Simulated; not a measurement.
# Pt4Li4, a composed functional: a self-consistent calculation at fixed positions

Program: an electronic-structure code (development build), plane waves with its own PAW datasets. The cell is a known structure type with other elements put in, at an estimated volume. It was generated, and needn't be a real material.

## Input

Lengths are in Å, energies in eV and positions fractional. Keys for the starting density, mixing and convergence are left out.

```yaml
crystal:
  lattice:
    - [5.433027, 0.0, 0.0]
    - [0.0, 3.512135, 0.0]
    - [0.0, 0.0, 5.779776]
  atoms:
    - { symbol: Pt, position: [0.9995, 0.25, 0.1908] }
    - { symbol: Pt, position: [0.5005, 0.75, 0.6908] }
    - { symbol: Pt, position: [0.4995, 0.25, 0.3092] }
    - { symbol: Pt, position: [0.0005, 0.75, 0.8092] }
    - { symbol: Li, position: [0.185, 0.25, 0.59] }
    - { symbol: Li, position: [0.315, 0.75, 0.09] }
    - { symbol: Li, position: [0.685, 0.25, 0.91] }
    - { symbol: Li, position: [0.815, 0.75, 0.41] }
kpoints:
  mp_grid: { grid: [4, 5, 3], shift: [0.0, 0.5, 0.0] }
magnetization:
  spin_polarized: false
scf:
  occupations: { method: fermi_dirac, width: 0.0409 }
  lower_state_search: "off"
hamiltonian:
  pseudopotentials: { kind: paw }
  xc: { exchange: r2scan, correlation: pbe }
basis:
  ecutwfc: 500
```

## Result

- Free energy: -50960.2566 eV per cell, -6370.0321 eV per atom (its zero depends on the PAW datasets)
- Energy extrapolated to zero smearing: -50960.2429 eV per cell
- Valence electrons: 84
- k-points at the start of the run: 18
- Spin: not polarised

Electrons near each atom are the smooth valence density's integral over a sphere (radii in Å: Pt 1.40, Li 1.40). The spheres may overlap, only waves up to 11 Å⁻¹ are summed, and the values aren't ionic charges.

| Atom | Electrons |
|---|---|
| Pt 1 | 17.03 |
| Pt 2 | 17.03 |
| Pt 3 | 17.03 |
| Pt 4 | 17.03 |
| Li 5 | 3.60 |
| Li 6 | 3.60 |
| Li 7 | 3.60 |
| Li 8 | 3.60 |

Long-wave Fourier components of the smooth valence density, as its integral over the cell times exp(-iG·r), in electrons:

| h k l | d, Å | Re | Im |
|---|---|---|---|
| 1 0 1 | 3.959 | 16.5 | 0.00 |
| 1 0 -1 | 3.959 | 16.5 | 0.00 |
| 0 1 1 | 3.001 | -36.6 | 0.00 |
| 0 1 -1 | 3.001 | 36.6 | 0.00 |
| 0 0 2 | 2.890 | -27.9 | 0.00 |
| 2 0 0 | 2.716 | 34.6 | 0.00 |
| 1 1 1 | 2.627 | 5.40 | 0.00 |
| 1 1 -1 | 2.627 | 5.40 | 0.00 |
| 1 -1 1 | 2.627 | -5.40 | 0.00 |
| 1 -1 -1 | 2.627 | -5.40 | 0.00 |
| 1 0 2 | 2.551 | -5.57 | 0.00 |
| 1 0 -2 | 2.551 | 5.57 | 0.00 |
| 2 0 1 | 2.458 | 2.82 | 0.00 |
| 2 0 -1 | 2.458 | -2.82 | 0.00 |

This state isn't known to be the ground state.
